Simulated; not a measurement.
# Zn12Y4, PBE: a self-consistent calculation at fixed positions

Program: an electronic-structure code (development build), plane waves with its own PAW datasets. The cell is strained, with displaced atoms. It was generated, and needn't be a real material.

## Input

Lengths are in Å, energies in eV and positions fractional. Keys for the starting density, mixing and convergence are left out.

```yaml
crystal:
  lattice:
    - [6.619785, -0.007855, -0.02798]
    - [-0.005172, 4.347721, 0.001383]
    - [-0.042288, 0.003174, 10.084157]
  atoms:
    - { symbol: Zn, position: [0.204853, 0.287925, 0.04349] }
    - { symbol: Zn, position: [0.293476, 0.771677, 0.551438] }
    - { symbol: Zn, position: [0.704598, 0.238164, 0.45585] }
    - { symbol: Zn, position: [0.77389, 0.761503, 0.941629] }
    - { symbol: Zn, position: [0.544485, 0.251576, 0.896328] }
    - { symbol: Zn, position: [0.98199, 0.757886, 0.39563] }
    - { symbol: Zn, position: [0.015371, 0.266816, 0.599435] }
    - { symbol: Zn, position: [0.457906, 0.709254, 0.096226] }
    - { symbol: "Y", position: [0.281053, 0.219938, 0.329656] }
    - { symbol: "Y", position: [0.21989, 0.770689, 0.844784] }
    - { symbol: "Y", position: [0.792358, 0.227935, 0.145589] }
    - { symbol: "Y", position: [0.718086, 0.786498, 0.650794] }
    - { symbol: Zn, position: [0.954044, 0.211139, 0.851448] }
    - { symbol: Zn, position: [0.578697, 0.722587, 0.354644] }
    - { symbol: Zn, position: [0.423995, 0.241487, 0.646416] }
    - { symbol: Zn, position: [0.095748, 0.775661, 0.144943] }
kpoints:
  mp_grid: { grid: [3, 4, 2], shift: [0.0, 0.0, 0.0] }
magnetization:
  spin_polarized: false
scf:
  occupations: { method: fermi_dirac }
  lower_state_search: "off"
hamiltonian:
  pseudopotentials: { kind: paw }
  xc: pbe
basis:
  ecutwfc: 420
```

## Result

- Free energy: -55227.8296 eV per cell, -3451.7393 eV per atom (its zero depends on the PAW datasets)
- Energy extrapolated to zero smearing: -55227.7036 eV per cell
- Valence electrons: 188
- k-points at the start of the run: 14
- Spin: not polarised

Electrons near each atom are the smooth valence density's integral over a sphere (radii in Å: Zn 1.40, Y 1.40). The spheres may overlap, only waves up to 11 Å⁻¹ are summed, and the values aren't ionic charges.

| Atom | Electrons |
|---|---|
| Zn 1 | 11.59 |
| Zn 2 | 11.43 |
| Zn 3 | 11.47 |
| Zn 4 | 11.44 |
| Zn 5 | 11.30 |
| Zn 6 | 11.28 |
| Zn 7 | 11.31 |
| Zn 8 | 11.38 |
| Y 9 | 8.87 |
| Y 10 | 8.96 |
| Y 11 | 8.87 |
| Y 12 | 8.94 |
| Zn 13 | 11.50 |
| Zn 14 | 11.39 |
| Zn 15 | 11.44 |
| Zn 16 | 11.52 |

Long-wave Fourier components of the smooth valence density, as its integral over the cell times exp(-iG·r), in electrons:

| h k l | d, Å | Re | Im |
|---|---|---|---|
| 0 0 1 | 10.084 | 0.99 | 1.60 |
| 1 0 0 | 6.620 | 0.04 | -2.49 |
| 1 0 -1 | 5.555 | 5.93 | -2.63 |
| 1 0 1 | 5.513 | 0.94 | -2.92 |
| 0 0 2 | 5.042 | 23.1 | 0.00 |
| 0 1 0 | 4.348 | 5.21 | -0.08 |
| 1 0 -2 | 4.027 | 19.0 | 1.93 |
| 1 0 2 | 3.995 | -21.6 | 2.78 |
| 0 1 1 | 3.993 | 16.3 | 3.63 |
| 0 1 -1 | 3.991 | -21.4 | -4.46 |
| 1 -1 0 | 3.638 | 2.92 | 4.19 |
| 1 1 0 | 3.630 | 7.17 | -0.09 |
| 1 -1 -1 | 3.428 | 11.2 | 6.86 |
| 1 1 -1 | 3.420 | -0.44 | 5.91 |

This state isn't known to be the ground state.
